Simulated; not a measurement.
# Eu4Zn4P6Si, r2SCAN: a self-consistent calculation at fixed positions

Program: an electronic-structure code (development build), plane waves with its own PAW datasets. The cell is a crystal's, with a point defect. It was generated, and needn't be a real material.

## Input

Lengths are in Å, energies in eV and positions fractional. Keys for the starting density, mixing and convergence are left out.

```yaml
crystal:
  lattice:
    - [0.074231, 4.112067, -0.149976]
    - [7.920575, -1.915263, -0.168111]
    - [-0.621906, 2.376094, -9.411452]
  atoms:
    - { symbol: Eu, position: [0.28714, 0.873449, 0.321581] }
    - { symbol: Eu, position: [0.695577, 0.126958, 0.670418] }
    - { symbol: Eu, position: [0.412874, 0.729045, 0.946187] }
    - { symbol: Eu, position: [0.606902, 0.271076, 0.050483] }
    - { symbol: Zn, position: [0.012508, 0.747206, 0.673568] }
    - { symbol: Zn, position: [0.945615, 0.238052, 0.305529] }
    - { symbol: Zn, position: [0.350365, 0.465034, 0.651479] }
    - { symbol: Zn, position: [0.588589, 0.514509, 0.350031] }
    - { symbol: P, position: [0.088835, 0.998516, 0.884005] }
    - { symbol: P, position: [0.930633, 0.978762, 0.102975] }
    - { symbol: P, position: [0.162279, 0.522463, 0.195531] }
    - { symbol: P, position: [0.828642, 0.509319, 0.792977] }
    - { symbol: P, position: [0.349574, 0.235042, 0.444054] }
    - { symbol: P, position: [0.594337, 0.761495, 0.547917] }
    - { symbol: Si, position: [0.032452, 0.501314, 0.53377] }
kpoints:
  mp_grid: { grid: [5, 3, 2], shift: [0.5, 0.5, 0.0] }
magnetization:
  spin_polarized: false
scf:
  occupations: { method: fermi_dirac }
hamiltonian:
  pseudopotentials: { kind: paw }
  xc: r2scan
basis:
  ecutwfc: 500
```

## Result

- Free energy: -53595.4776 eV per cell, -3573.0318 eV per atom (its zero depends on the PAW datasets)
- Energy extrapolated to zero smearing: -53595.1668 eV per cell
- Valence electrons: 150
- k-points at the start of the run: 16
- Spin: not polarised

Electrons near each atom are the smooth valence density's integral over a sphere (radii in Å: Eu 1.40, Zn 1.40, P 1.39, Si 1.40). The spheres may overlap, only waves up to 11 Å⁻¹ are summed, and the values aren't ionic charges.

| Atom | Electrons |
|---|---|
| Eu 1 | 14.71 |
| Eu 2 | 14.73 |
| Eu 3 | 14.76 |
| Eu 4 | 14.72 |
| Zn 5 | 11.79 |
| Zn 6 | 11.39 |
| Zn 7 | 11.83 |
| Zn 8 | 11.46 |
| P 9 | 4.79 |
| P 10 | 4.79 |
| P 11 | 4.59 |
| P 12 | 4.83 |
| P 13 | 4.64 |
| P 14 | 4.63 |
| Si 15 | 3.82 |

Long-wave Fourier components of the smooth valence density, as its integral over the cell times exp(-iG·r), in electrons:

| h k l | d, Å | Re | Im |
|---|---|---|---|
| 0 0 1 | 9.335 | -9.48 | 0.30 |
| 0 1 0 | 7.950 | -6.78 | 0.14 |
| 0 1 -1 | 6.182 | 15.4 | 2.10 |
| 0 1 1 | 5.931 | -4.39 | -1.08 |
| 0 0 2 | 4.667 | -11.3 | -3.10 |
| 0 1 -2 | 4.101 | 10.8 | -0.12 |
| 0 2 0 | 3.975 | -16.7 | 0.06 |
| 1 0 1 | 3.970 | -14.0 | 2.99 |
| 0 1 2 | 3.953 | -15.1 | 2.31 |
| 1 -1 1 | 3.912 | -10.5 | -0.09 |
| 1 0 0 | 3.875 | -15.4 | -0.70 |
| 1 -1 0 | 3.791 | -15.2 | 1.16 |
| 0 2 -1 | 3.714 | -30.7 | -0.21 |
| 0 2 1 | 3.603 | 1.28 | 0.59 |

This state isn't known to be the ground state.
